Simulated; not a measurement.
# MnF3Cs, a composed functional: a self-consistent calculation at fixed positions

Program: an electronic-structure code (development build), plane waves with its own PAW datasets. The cell is a known structure type with other elements put in, then strained and with its atoms displaced. It was generated, and needn't be a real material.

## Input

Lengths are in Å, energies in eV and positions fractional. Keys for the starting density, mixing and convergence are left out.

```yaml
crystal:
  lattice:
    - [4.2523, -0.00708, -0.00921]
    - [-0.00708, 4.250071, -0.021427]
    - [-0.00921, -0.021427, 4.218497]
  atoms:
    - { symbol: Mn, position: [0.502138, 0.496124, 0.499311], spin: 4.5 }
    - { symbol: F, position: [0.994044, 0.499155, 0.504574] }
    - { symbol: F, position: [0.503241, 0.003625, 0.499476] }
    - { symbol: F, position: [0.498984, 0.510143, 0.004524] }
    - { symbol: Cs, position: [0.997533, 0.000304, 0.003877] }
kpoints:
  mp_grid: { grid: [3, 3, 3], shift: [0, 0, 0] }
magnetization:
  spin_polarized: true
scf:
  occupations: { method: methfessel_paxton, width: 0.0615 }
hamiltonian:
  pseudopotentials: { kind: paw }
  xc:
    exchange: pbe
    correlation: pbe
    exx: { coeff: 0.436, omega: 0.124 }
basis:
  ecutwfc: 420
```

## Result

The hybrid ran on the mesh above. Its free energy and density were then corrected to a 4×4×4 mesh, by adding the change that a PBE run showed between the two meshes.

- Free energy: -12008.0984 eV per cell, -2401.6197 eV per atom (its zero depends on the PAW datasets)
- Valence electrons: 45
- k-points at the start of the run: 14
- Spin: collinear
- Total spin moment of the cell: about 5.0 μB

Electrons near each atom are the smooth valence density's integral over a sphere (radii in Å: Mn 1.40, F 0.96, Cs 1.40). The spheres may overlap, only waves up to 11 Å⁻¹ are summed, and the values aren't ionic charges. The spin moments are the program's own, from other spheres that don't overlap.

| Atom | Electrons | Spin moment, μB |
|---|---|---|
| Mn 1 | 14.07 | 4.30 |
| F 2 | 6.79 | 0.05 |
| F 3 | 6.80 | 0.05 |
| F 4 | 6.80 | 0.05 |
| Cs 5 | 6.74 | 0.00 |

Long-wave Fourier components of the smooth valence density, as its integral over the cell times exp(-iG·r), in electrons:

| h k l | d, Å | Re | Im |
|---|---|---|---|
| 1 0 0 | 4.252 | -13.3 | 0.57 |
| 0 1 0 | 4.250 | -13.3 | -0.08 |
| 0 0 1 | 4.218 | -13.3 | -0.19 |
| 1 -1 0 | 3.011 | 7.76 | -0.14 |
| 0 1 -1 | 3.009 | 7.77 | 0.81 |
| 1 0 -1 | 3.001 | 7.76 | -0.76 |
| 1 1 0 | 3.001 | 7.75 | -0.17 |
| 1 0 1 | 2.988 | 7.71 | -0.14 |
| 0 1 1 | 2.979 | 7.70 | 0.71 |
| 1 1 -1 | 2.457 | 7.31 | -0.01 |
| 1 -1 1 | 2.455 | 7.32 | 0.55 |
| 1 -1 -1 | 2.446 | 7.25 | 1.23 |
| 1 1 1 | 2.433 | 7.20 | -0.70 |
| 2 0 0 | 2.126 | 22.0 | 0.01 |

This state isn't known to be the ground state.
